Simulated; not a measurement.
# La4F4Te4, a composed functional: a self-consistent calculation at fixed positions

Program: an electronic-structure code (development build), plane waves with its own PAW datasets. The cell is a known structure type with other elements put in, at an estimated volume, with no exact symmetry. It was generated, and needn't be a real material.

## Input

Lengths are in Å, energies in eV and positions fractional. Keys for the starting density, mixing and convergence are left out.

```yaml
crystal:
  lattice:
    - [7.43535437, 0.04769365, -0.04244654]
    - [0.02539543, 3.92446501, 0.04676239]
    - [-0.05578963, 0.11542847, 9.75699159]
  atoms:
    - { symbol: La, position: [0.224055, 0.248712, 0.342228] }
    - { symbol: La, position: [0.274501, 0.758137, 0.848364] }
    - { symbol: La, position: [0.723837, 0.245394, 0.156057] }
    - { symbol: La, position: [0.781806, 0.758668, 0.65247] }
    - { symbol: F, position: [0.088526, 0.242978, 0.037542] }
    - { symbol: F, position: [0.408359, 0.752743, 0.535969] }
    - { symbol: F, position: [0.585789, 0.24778, 0.461064] }
    - { symbol: F, position: [0.910829, 0.750163, 0.965082] }
    - { symbol: Te, position: [0.090538, 0.254917, 0.651612] }
    - { symbol: Te, position: [0.401189, 0.747488, 0.151448] }
    - { symbol: Te, position: [0.598349, 0.235921, 0.854244] }
    - { symbol: Te, position: [0.915458, 0.778883, 0.348119] }
kpoints:
  mp_grid: { grid: [3, 5, 2], shift: [0.0, 0.0, 0.0] }
magnetization:
  spin_polarized: false
scf:
  occupations: { method: gaussian, width: 0.0154 }
  lower_state_search: "off"
hamiltonian:
  pseudopotentials: { kind: paw }
  xc: { exchange: b88, correlation: lda }
basis:
  ecutwfc: 420
```

## Result

- Free energy: -56890.6904 eV per cell, -4740.8909 eV per atom (its zero depends on the PAW datasets)
- Energy extrapolated to zero smearing: -56890.6904 eV per cell
- Valence electrons: 136
- k-points at the start of the run: 16
- Spin: not polarised

Electrons near each atom are the smooth valence density's integral over a sphere (radii in Å: La 1.40, F 0.96, Te 1.40). The spheres may overlap, only waves up to 11 Å⁻¹ are summed, and the values aren't ionic charges.

| Atom | Electrons |
|---|---|
| La 1 | 8.23 |
| La 2 | 8.21 |
| La 3 | 8.22 |
| La 4 | 8.21 |
| F 5 | 6.65 |
| F 6 | 6.65 |
| F 7 | 6.65 |
| F 8 | 6.65 |
| Te 9 | 14.45 |
| Te 10 | 14.45 |
| Te 11 | 14.42 |
| Te 12 | 14.47 |

Long-wave Fourier components of the smooth valence density, as its integral over the cell times exp(-iG·r), in electrons:

| h k l | d, Å | Re | Im |
|---|---|---|---|
| 0 0 1 | 9.754 | 0.63 | -0.91 |
| 1 0 0 | 7.434 | 1.47 | -0.77 |
| 1 0 -1 | 5.946 | -6.69 | 0.04 |
| 1 0 1 | 5.880 | -8.81 | 0.70 |
| 0 0 2 | 4.877 | -2.85 | 0.26 |
| 1 0 -2 | 4.100 | 7.59 | 1.11 |
| 1 0 2 | 4.056 | -9.85 | -0.11 |
| 0 1 0 | 3.923 | 3.88 | -0.15 |
| 2 0 0 | 3.717 | 7.98 | 0.14 |
| 0 1 1 | 3.670 | 12.2 | -0.96 |
| 0 1 -1 | 3.610 | -12.9 | 0.55 |
| 1 1 0 | 3.489 | 2.21 | 2.17 |
| 2 0 -1 | 3.487 | -22.9 | 0.05 |
| 2 0 1 | 3.460 | 19.5 | -1.03 |

This state isn't known to be the ground state.
